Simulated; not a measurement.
# Pb2Tl4Zr2S8, PBE: a self-consistent calculation at fixed positions

Program: an electronic-structure code (development build), plane waves with its own PAW datasets. The cell is a known structure type with other elements put in, at an estimated volume. It was generated, and needn't be a real material.

## Input

Lengths are in Å, energies in eV and positions fractional. Keys for the starting density, mixing and convergence are left out.

```yaml
crystal:
  lattice:
    - [0.0, 8.14694, 0.0]
    - [7.648215, -4.07347, 0.0]
    - [2.198239, 0.0, -6.379081]
  atoms:
    - { symbol: Pb, position: [0.6229, 0.0, 0.75] }
    - { symbol: Pb, position: [0.3771, 0.0, 0.25] }
    - { symbol: Tl, position: [0.62243, 0.49646, 0.77034] }
    - { symbol: Tl, position: [0.12597, 0.50354, 0.72966] }
    - { symbol: Tl, position: [0.37757, 0.50354, 0.22966] }
    - { symbol: Tl, position: [0.87403, 0.49646, 0.27034] }
    - { symbol: Zr, position: [0.1238, 0.0, 0.75] }
    - { symbol: Zr, position: [0.8762, 0.0, 0.25] }
    - { symbol: S, position: [0.20439, 0.19976, 0.99685] }
    - { symbol: S, position: [0.00463, 0.80024, 0.50315] }
    - { symbol: S, position: [0.79561, 0.80024, 0.00315] }
    - { symbol: S, position: [0.99537, 0.19976, 0.49685] }
    - { symbol: S, position: [0.45327, 0.21782, 0.5321] }
    - { symbol: S, position: [0.23545, 0.78218, 0.9679] }
    - { symbol: S, position: [0.54673, 0.78218, 0.4679] }
    - { symbol: S, position: [0.76455, 0.21782, 0.0321] }
kpoints:
  mp_grid: { grid: [3, 3, 3], shift: [0.0, 0.5, 0.0] }
magnetization:
  spin_polarized: false
scf:
  occupations: { method: gaussian, width: 0.2908 }
  lower_state_search: "off"
hamiltonian:
  pseudopotentials: { kind: paw }
  xc: pbe
basis:
  ecutwfc: 420
```

## Result

- Free energy: -85187.8001 eV per cell, -5324.2375 eV per atom (its zero depends on the PAW datasets)
- Energy extrapolated to zero smearing: -85187.7998 eV per cell
- Valence electrons: 152
- k-points at the start of the run: 10
- Spin: not polarised

Electrons near each atom are the smooth valence density's integral over a sphere (radii in Å: Pb 1.40, Tl 1.40, Zr 1.40, S 1.32). The spheres may overlap, only waves up to 11 Å⁻¹ are summed, and the values aren't ionic charges.

| Atom | Electrons |
|---|---|
| Pb 1 | 11.89 |
| Pb 2 | 11.89 |
| Tl 3 | 11.18 |
| Tl 4 | 11.18 |
| Tl 5 | 11.18 |
| Tl 6 | 11.18 |
| Zr 7 | 9.93 |
| Zr 8 | 9.93 |
| S 9 | 5.36 |
| S 10 | 5.36 |
| S 11 | 5.36 |
| S 12 | 5.36 |
| S 13 | 5.31 |
| S 14 | 5.31 |
| S 15 | 5.31 |
| S 16 | 5.31 |

Long-wave Fourier components of the smooth valence density, as its integral over the cell times exp(-iG·r), in electrons:

| h k l | d, Å | Re | Im |
|---|---|---|---|
| 0 1 0 | 7.231 | 10.2 | 0.00 |
| 1 0 0 | 7.098 | 1.14 | 0.00 |
| 1 -1 0 | 7.098 | 1.14 | 0.00 |
| 1 0 1 | 5.174 | -0.46 | 0.00 |
| 1 -1 -1 | 5.174 | 0.46 | 0.00 |
| 1 0 -1 | 4.407 | -0.92 | 0.00 |
| 1 -1 1 | 4.407 | 0.92 | 0.00 |
| 1 1 0 | 4.149 | -1.57 | 0.00 |
| 1 -2 0 | 4.149 | -1.57 | 0.00 |
| 2 -1 0 | 4.074 | -1.58 | 0.00 |
| 1 1 1 | 4.033 | 0.88 | 0.00 |
| 1 -2 -1 | 4.033 | -0.88 | 0.00 |
| 0 2 0 | 3.615 | 40.4 | 0.00 |
| 2 0 0 | 3.549 | 1.00 | 0.00 |

This state isn't known to be the ground state.
